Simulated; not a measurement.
# Na2Mn2Cl6, r2SCAN: a self-consistent calculation at fixed positions

Program: an electronic-structure code (development build), plane waves with its own PAW datasets. The cell matches entry 2107213 of the Crystallography Open Database, at 1.028 times its volume per atom.

## Input

Lengths are in Å, energies in eV and positions fractional. Keys for the starting density, mixing and convergence are left out.

```yaml
crystal:
  lattice:
    - [3.32656064, 1.92059289, 6.26752087]
    - [-3.32656064, 1.92059289, 6.26752087]
    - [0.0, -3.84118578, 6.26752087]
  atoms:
    - { symbol: Na, position: [0.1449, 0.1449, 0.1449] }
    - { symbol: Na, position: [0.8551, 0.8551, 0.8551] }
    - { symbol: Mn, position: [0.3407, 0.3407, 0.3407] }
    - { symbol: Mn, position: [0.6593, 0.6593, 0.6593] }
    - { symbol: Cl, position: [0.449, 0.7169, 0.0672] }
    - { symbol: Cl, position: [0.0672, 0.449, 0.7169] }
    - { symbol: Cl, position: [0.7169, 0.0672, 0.449] }
    - { symbol: Cl, position: [0.551, 0.2831, 0.9328] }
    - { symbol: Cl, position: [0.9328, 0.551, 0.2831] }
    - { symbol: Cl, position: [0.2831, 0.9328, 0.551] }
kpoints:
  mp_grid: { grid: [3, 3, 3], shift: [0.5, 0.5, 0.5] }
magnetization:
  spin_polarized: false
scf:
  occupations: { method: fermi_dirac, width: 0.0376 }
  lower_state_search: "off"
hamiltonian:
  pseudopotentials: { kind: paw }
  xc: r2scan
basis:
  ecutwfc: 500
```

## Result

- Free energy: -17296.1555 eV per cell, -1729.6156 eV per atom (its zero depends on the PAW datasets)
- Energy extrapolated to zero smearing: -17296.0830 eV per cell
- Valence electrons: 90
- k-points at the start of the run: 6
- Spin: not polarised

Electrons near each atom are the smooth valence density's integral over a sphere (radii in Å: Na 1.40, Mn 1.40, Cl 1.28). The spheres may overlap, only waves up to 11 Å⁻¹ are summed, and the values aren't ionic charges.

| Atom | Electrons |
|---|---|
| Na 1 | 8.23 |
| Na 2 | 8.23 |
| Mn 3 | 13.90 |
| Mn 4 | 13.90 |
| Cl 5 | 6.22 |
| Cl 6 | 6.22 |
| Cl 7 | 6.22 |
| Cl 8 | 6.22 |
| Cl 9 | 6.22 |
| Cl 10 | 6.22 |

Long-wave Fourier components of the smooth valence density, as its integral over the cell times exp(-iG·r), in electrons:

| h k l | d, Å | Re | Im |
|---|---|---|---|
| 1 1 1 | 6.268 | 15.7 | 0.00 |
| 0 1 0 | 5.509 | -7.22 | 0.00 |
| 0 0 1 | 5.509 | -7.22 | 0.00 |
| 1 0 0 | 5.509 | -7.22 | 0.00 |
| 0 1 1 | 4.913 | -17.4 | 0.00 |
| 1 0 1 | 4.913 | -17.4 | 0.00 |
| 1 1 0 | 4.913 | -17.4 | 0.00 |
| 1 2 1 | 3.642 | -25.2 | 0.00 |
| 1 1 2 | 3.642 | -25.2 | 0.00 |
| 2 1 1 | 3.642 | -25.2 | 0.00 |
| 0 1 -1 | 3.327 | 24.1 | 0.00 |
| 1 -1 0 | 3.327 | 24.1 | 0.00 |
| 1 0 -1 | 3.327 | 24.1 | 0.00 |
| 1 2 2 | 3.149 | -6.89 | 0.00 |

This state isn't known to be the ground state.
